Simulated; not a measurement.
# Pd4Al2Ca4, PBE: a self-consistent calculation at fixed positions

Program: an electronic-structure code (development build), plane waves with its own PAW datasets. The cell is disordered. It was generated, and needn't be a real material.

## Input

Lengths are in Å, energies in eV and positions fractional. Keys for the starting density, mixing and convergence are left out.

```yaml
crystal:
  lattice:
    - [7.154505, -0.336327, -0.184085]
    - [0.400866, 6.348145, 1.152944]
    - [1.000942, 0.914976, 5.376068]
  atoms:
    - { symbol: Pd, position: [0.408944, 0.834573, 0.908554] }
    - { symbol: Pd, position: [0.734379, 0.337229, 0.284294] }
    - { symbol: Pd, position: [0.04213, 0.168703, 0.064777] }
    - { symbol: Pd, position: [0.774497, 0.36385, 0.759999] }
    - { symbol: Al, position: [0.065962, 0.789277, 0.658433] }
    - { symbol: Al, position: [0.811532, 0.931326, 0.922162] }
    - { symbol: Ca, position: [0.346719, 0.137182, 0.384713] }
    - { symbol: Ca, position: [0.369361, 0.457449, 0.721708] }
    - { symbol: Ca, position: [0.708284, 0.83594, 0.471863] }
    - { symbol: Ca, position: [0.091676, 0.562026, 0.292952] }
kpoints:
  mp_grid: { grid: [3, 3, 4], shift: [0.5, 0.0, 0.0] }
magnetization:
  spin_polarized: false
scf:
  occupations: { method: fermi_dirac }
  lower_state_search: "off"
hamiltonian:
  pseudopotentials: { kind: paw }
  xc: pbe
basis:
  ecutwfc: 420
```

## Result

- Free energy: -36234.6938 eV per cell, -3623.4694 eV per atom (its zero depends on the PAW datasets)
- Energy extrapolated to zero smearing: -36234.6157 eV per cell
- Valence electrons: 118
- k-points at the start of the run: 19
- Spin: not polarised

Electrons near each atom are the smooth valence density's integral over a sphere (radii in Å: Pd 1.40, Al 1.40, Ca 1.40). The spheres may overlap, only waves up to 11 Å⁻¹ are summed, and the values aren't ionic charges.

| Atom | Electrons |
|---|---|
| Pd 1 | 17.11 |
| Pd 2 | 17.15 |
| Pd 3 | 17.18 |
| Pd 4 | 17.21 |
| Al 5 | 2.02 |
| Al 6 | 2.00 |
| Ca 7 | 8.51 |
| Ca 8 | 8.50 |
| Ca 9 | 8.57 |
| Ca 10 | 8.52 |

Long-wave Fourier components of the smooth valence density, as its integral over the cell times exp(-iG·r), in electrons:

| h k l | d, Å | Re | Im |
|---|---|---|---|
| 1 0 0 | 7.080 | 0.10 | 11.0 |
| 0 1 0 | 6.059 | -6.57 | -21.4 |
| 0 0 1 | 5.140 | 8.41 | -1.42 |
| 0 1 1 | 4.838 | -2.19 | -6.20 |
| 1 -1 0 | 4.704 | -20.6 | 3.36 |
| 1 1 0 | 4.509 | 12.9 | -30.4 |
| 1 0 1 | 4.500 | 8.22 | -26.6 |
| 1 1 1 | 4.216 | 18.4 | -18.6 |
| 1 0 -1 | 3.886 | 5.37 | 3.18 |
| 1 -1 -1 | 3.805 | 1.40 | 17.1 |
| 2 0 0 | 3.540 | -14.2 | 9.84 |
| 0 1 -1 | 3.381 | 19.5 | 2.45 |
| 1 -1 1 | 3.211 | -8.67 | 12.6 |
| 2 0 1 | 3.150 | -1.12 | 2.45 |

This state isn't known to be the ground state.
